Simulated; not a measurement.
# CuAs, PBE +U: a self-consistent calculation at fixed positions

Program: an electronic-structure code (development build), plane waves with its own PAW datasets. The cell is a known structure type with other elements put in, at an estimated volume. It was generated, and needn't be a real material.

## Input

Lengths are in Å, energies in eV and positions fractional. Keys for the starting density, mixing and convergence are left out.

```yaml
crystal:
  lattice:
    - [0.0, 2.72092348, 2.72092348]
    - [2.72092348, 0.0, 2.72092348]
    - [2.72092348, 2.72092348, 0.0]
  atoms:
    - { symbol: Cu, position: [0.0, 0.0, 0.0], spin: 1.0 }
    - { symbol: As, position: [0.25, 0.25, 0.25] }
kpoints:
  mp_grid: { grid: [6, 6, 6], shift: [0.0, 0.0, 0.0] }
magnetization:
  spin_polarized: true
scf:
  occupations: { method: fermi_dirac, width: 0.0486 }
hamiltonian:
  pseudopotentials: { kind: paw }
  xc: pbe
  hubbard:
    sites: [{ species: Cu, l: d, u_eff: 6.78 }]
    projectors: all-electron-ortho-atomic
basis:
  ecutwfc: 420
```

## Result

- Free energy: -11479.7478 eV per cell, -5739.8739 eV per atom (its zero depends on the PAW datasets)
- Energy extrapolated to zero smearing: -11479.7425 eV per cell
- Valence electrons: 34
- k-points at the start of the run: 16
- Spin: collinear, with every site's spin moment under 0.01 μB

Electrons near each atom are the smooth valence density's integral over a sphere (radii in Å: Cu 1.40, As 1.40). The spheres may overlap, only waves up to 11 Å⁻¹ are summed, and the values aren't ionic charges.

| Atom | Electrons |
|---|---|
| Cu 1 | 18.79 |
| As 2 | 14.00 |

Eigenvalues of the Hubbard occupation matrices (spin up; spin down):

- Cu 1 3d: 0.97 0.97 0.97 0.99 0.99; 0.97 0.97 0.97 0.99 0.99

Long-wave Fourier components of the smooth valence density, as its integral over the cell times exp(-iG·r), in electrons:

| h k l | d, Å | Re | Im |
|---|---|---|---|
| 0 1 0 | 3.142 | 14.9 | -10.3 |
| 1 0 0 | 3.142 | 14.9 | -10.3 |
| 1 1 1 | 3.142 | 14.9 | 10.3 |
| 0 0 1 | 3.142 | 14.9 | -10.3 |
| 0 1 1 | 2.721 | 4.56 | 0.00 |
| 1 0 1 | 2.721 | 4.56 | 0.00 |
| 1 1 0 | 2.721 | 4.56 | 0.00 |
| 1 2 1 | 1.924 | 17.9 | 0.00 |
| 2 1 1 | 1.924 | 17.9 | 0.00 |
| 0 1 -1 | 1.924 | 17.9 | 0.00 |
| 1 0 -1 | 1.924 | 17.9 | 0.00 |
| 1 1 2 | 1.924 | 17.9 | 0.00 |
| 1 -1 0 | 1.924 | 17.9 | 0.00 |
| 0 1 2 | 1.641 | 9.49 | 5.71 |

This state isn't known to be the ground state.
